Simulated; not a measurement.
# Er2P2O8, PBE: a self-consistent calculation at fixed positions

Program: an electronic-structure code (development build), plane waves with its own PAW datasets. The cell is strained, with displaced atoms. It was generated, and needn't be a real material.

## Input

Lengths are in Å, energies in eV and positions fractional. Keys for the starting density, mixing and convergence are left out.

```yaml
crystal:
  lattice:
    - [-3.396704, 3.465692, 2.97952]
    - [3.470935, -3.416147, 3.007721]
    - [3.400518, 3.419961, -2.922919]
  atoms:
    - { symbol: Er, position: [0.878359, 0.129873, 0.751904] }
    - { symbol: Er, position: [0.121654, 0.873482, 0.254027] }
    - { symbol: P, position: [0.628352, 0.379034, 0.255501] }
    - { symbol: P, position: [0.371756, 0.627714, 0.745874] }
    - { symbol: O, position: [0.291035, 0.219427, 0.073764] }
    - { symbol: O, position: [0.219305, 0.640053, 0.92835] }
    - { symbol: O, position: [0.641667, 0.212636, 0.426217] }
    - { symbol: O, position: [0.214143, 0.289205, 0.573778] }
    - { symbol: O, position: [0.707725, 0.786711, 0.929013] }
    - { symbol: O, position: [0.783617, 0.70858, 0.421485] }
    - { symbol: O, position: [0.357152, 0.782547, 0.577395] }
    - { symbol: O, position: [0.785678, 0.357591, 0.074618] }
kpoints:
  mp_grid: { grid: [4, 4, 4], shift: [0.5, 0.0, 0.0] }
magnetization:
  spin_polarized: false
scf:
  occupations: { method: fermi_dirac }
  lower_state_search: "off"
hamiltonian:
  pseudopotentials: { kind: paw }
  xc: pbe
basis:
  ecutwfc: 420
```

## Result

- Free energy: -30235.8543 eV per cell, -2519.6545 eV per atom (its zero depends on the PAW datasets)
- Energy extrapolated to zero smearing: -30235.2049 eV per cell
- Valence electrons: 102
- k-points at the start of the run: 32
- Spin: not polarised

Electrons near each atom are the smooth valence density's integral over a sphere (radii in Å: Er 1.40, P 1.39, O 0.95). The spheres may overlap, only waves up to 11 Å⁻¹ are summed, and the values aren't ionic charges.

| Atom | Electrons |
|---|---|
| Er 1 | 20.00 |
| Er 2 | 19.99 |
| P 3 | 9.74 |
| P 4 | 10.00 |
| O 5 | 5.88 |
| O 6 | 5.94 |
| O 7 | 5.92 |
| O 8 | 5.89 |
| O 9 | 5.89 |
| O 10 | 5.94 |
| O 11 | 5.99 |
| O 12 | 5.92 |

Long-wave Fourier components of the smooth valence density, as its integral over the cell times exp(-iG·r), in electrons:

| h k l | d, Å | Re | Im |
|---|---|---|---|
| 0 0 1 | 4.865 | -0.19 | -0.20 |
| 1 -1 0 | 4.861 | -0.12 | 0.57 |
| 0 1 0 | 4.569 | 15.5 | -0.26 |
| 1 0 0 | 4.554 | 16.6 | -0.06 |
| 0 1 -1 | 4.481 | -16.9 | -0.27 |
| 1 0 -1 | 4.458 | 14.9 | 0.57 |
| 1 -1 1 | 3.442 | -43.0 | 0.31 |
| 1 -1 -1 | 3.435 | 43.1 | 1.49 |
| 1 1 -1 | 2.993 | -1.57 | -0.21 |
| 0 1 1 | 2.768 | 8.31 | -0.35 |
| 1 0 1 | 2.767 | -7.55 | 0.22 |
| 1 -2 0 | 2.750 | -8.36 | -0.34 |
| 2 -1 0 | 2.740 | -7.37 | -0.41 |
| 1 -2 1 | 2.732 | -7.44 | 0.31 |

This state isn't known to be the ground state.
